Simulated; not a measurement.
# O8HgW2Cs, a composed functional: a self-consistent calculation at fixed positions

Program: an electronic-structure code (development build), plane waves with its own PAW datasets. The cell is a known structure type with other elements put in, at an estimated volume. It was generated, and needn't be a real material.

## Input

Lengths are in Å, energies in eV and positions fractional. Keys for the starting density, mixing and convergence are left out.

```yaml
crystal:
  lattice:
    - [5.93303883, 0.0, 0.0]
    - [-2.96651942, 5.13816426, 0.0]
    - [0.0, 0.0, 7.7190465]
  atoms:
    - { symbol: O, position: [0.3333, 0.6667, 0.5] }
    - { symbol: O, position: [0.6667, 0.3333, 0.5] }
    - { symbol: Hg, position: [0.0, 0.0, 0.0] }
    - { symbol: W, position: [0.3333, 0.6667, 0.244] }
    - { symbol: W, position: [0.6667, 0.3333, 0.756] }
    - { symbol: O, position: [0.16, 0.84, 0.19] }
    - { symbol: O, position: [0.16, 0.32, 0.19] }
    - { symbol: O, position: [0.68, 0.84, 0.19] }
    - { symbol: O, position: [0.84, 0.16, 0.81] }
    - { symbol: O, position: [0.32, 0.16, 0.81] }
    - { symbol: O, position: [0.84, 0.68, 0.81] }
    - { symbol: Cs, position: [0.0, 0.0, 0.5] }
kpoints:
  mp_grid: { grid: [4, 4, 3], shift: [0.0, 0.0, 0.5] }
magnetization:
  spin_polarized: false
scf:
  occupations: { method: methfessel_paxton, width: 0.0501 }
  lower_state_search: "off"
hamiltonian:
  pseudopotentials: { kind: paw }
  xc: { exchange: r2scan, correlation: pbesol }
basis:
  ecutwfc: 500
```

## Result

- Free energy: -44914.5643 eV per cell, -3742.8804 eV per atom (its zero depends on the PAW datasets)
- Energy extrapolated to zero smearing: -44914.5643 eV per cell
- Valence electrons: 105
- k-points at the start of the run: 17
- Spin: not polarised

Electrons near each atom are the smooth valence density's integral over a sphere (radii in Å: O 0.95, Hg 1.40, W 1.40, Cs 1.40). The spheres may overlap, only waves up to 11 Å⁻¹ are summed, and the values aren't ionic charges.

| Atom | Electrons |
|---|---|
| O 1 | 5.51 |
| O 2 | 5.51 |
| Hg 3 | 18.56 |
| W 4 | 13.23 |
| W 5 | 13.23 |
| O 6 | 5.74 |
| O 7 | 5.74 |
| O 8 | 5.74 |
| O 9 | 5.74 |
| O 10 | 5.74 |
| O 11 | 5.74 |
| Cs 12 | 6.74 |

Long-wave Fourier components of the smooth valence density, as its integral over the cell times exp(-iG·r), in electrons:

| h k l | d, Å | Re | Im |
|---|---|---|---|
| 0 0 1 | 7.719 | 12.8 | 0.00 |
| 1 0 0 | 5.138 | 13.6 | 0.00 |
| 0 1 0 | 5.138 | 13.6 | 0.00 |
| 1 -1 0 | 5.138 | 13.6 | 0.00 |
| 1 0 1 | 4.277 | -6.35 | 0.00 |
| 1 0 -1 | 4.277 | 42.0 | 0.00 |
| 0 1 1 | 4.277 | 42.0 | 0.00 |
| 0 1 -1 | 4.277 | -6.35 | 0.00 |
| 1 -1 1 | 4.277 | 42.0 | 0.00 |
| 1 -1 -1 | 4.277 | -6.33 | 0.00 |
| 0 0 2 | 3.860 | -10.7 | 0.00 |
| 0 1 2 | 3.086 | 20.2 | 0.00 |
| 0 1 -2 | 3.086 | 8.53 | 0.00 |
| 1 0 2 | 3.086 | 8.53 | 0.00 |

This state isn't known to be the ground state.
